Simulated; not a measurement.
# YRbSe2, a composed functional: a self-consistent calculation at fixed positions

Program: an electronic-structure code (development build), plane waves with its own PAW datasets. The cell is a known structure type with other elements put in, then strained and with its atoms displaced. It was generated, and needn't be a real material.

## Input

Lengths are in Å, energies in eV and positions fractional. Keys for the starting density, mixing and convergence are left out.

```yaml
crystal:
  lattice:
    - [4.107968, 0.049442, -0.011683]
    - [-2.011166, 3.65585, -0.037387]
    - [-2.061691, 1.108227, 7.863228]
  atoms:
    - { symbol: "Y", position: [0.506118, 0.501204, 0.49662] }
    - { symbol: Rb, position: [0.984412, 0.979114, 0.987553] }
    - { symbol: Se, position: [0.2251, 0.732227, 0.692181] }
    - { symbol: Se, position: [0.77854, 0.246467, 0.306368] }
kpoints:
  mp_grid: { grid: [5, 5, 3], shift: [0.5, 0.5, 0.5] }
magnetization:
  spin_polarized: false
scf:
  occupations: { method: methfessel_paxton, width: 0.0233 }
  lower_state_search: "off"
hamiltonian:
  pseudopotentials: { kind: paw }
  xc:
    exchange: { pbe: { weight: 1.0, kappa: 0.615, mu: 0.1161 } }
    correlation: lyp
basis:
  ecutwfc: 420
```

## Result

- Free energy: -17816.1415 eV per cell, -4454.0354 eV per atom (its zero depends on the PAW datasets)
- Energy extrapolated to zero smearing: -17816.1415 eV per cell
- Valence electrons: 52
- k-points at the start of the run: 38
- Spin: not polarised

Electrons near each atom are the smooth valence density's integral over a sphere (radii in Å: Y 1.40, Rb 1.40, Se 1.40). The spheres may overlap, only waves up to 11 Å⁻¹ are summed, and the values aren't ionic charges.

| Atom | Electrons |
|---|---|
| Y 1 | 8.85 |
| Rb 2 | 7.46 |
| Se 3 | 15.15 |
| Se 4 | 15.14 |

Long-wave Fourier components of the smooth valence density, as its integral over the cell times exp(-iG·r), in electrons:

| h k l | d, Å | Re | Im |
|---|---|---|---|
| 0 0 1 | 7.870 | -12.4 | 0.36 |
| 0 0 2 | 3.935 | -7.06 | 0.97 |
| 0 1 0 | 3.648 | -2.30 | 0.66 |
| 1 0 0 | 3.572 | 2.93 | 0.68 |
| 1 -1 -1 | 3.508 | 4.49 | -0.70 |
| 0 1 1 | 3.489 | -11.1 | -0.47 |
| 1 0 -1 | 3.479 | -12.5 | 0.11 |
| 1 -1 0 | 3.407 | -12.6 | 1.50 |
| 0 1 -1 | 3.156 | 31.5 | 1.43 |
| 1 0 1 | 3.066 | 28.8 | 0.52 |
| 1 -1 -2 | 3.034 | 27.6 | -2.77 |
| 1 0 -2 | 2.897 | 10.1 | -0.04 |
| 0 1 2 | 2.869 | 13.4 | 2.05 |
| 1 -1 1 | 2.847 | 8.71 | -0.51 |

This state isn't known to be the ground state.
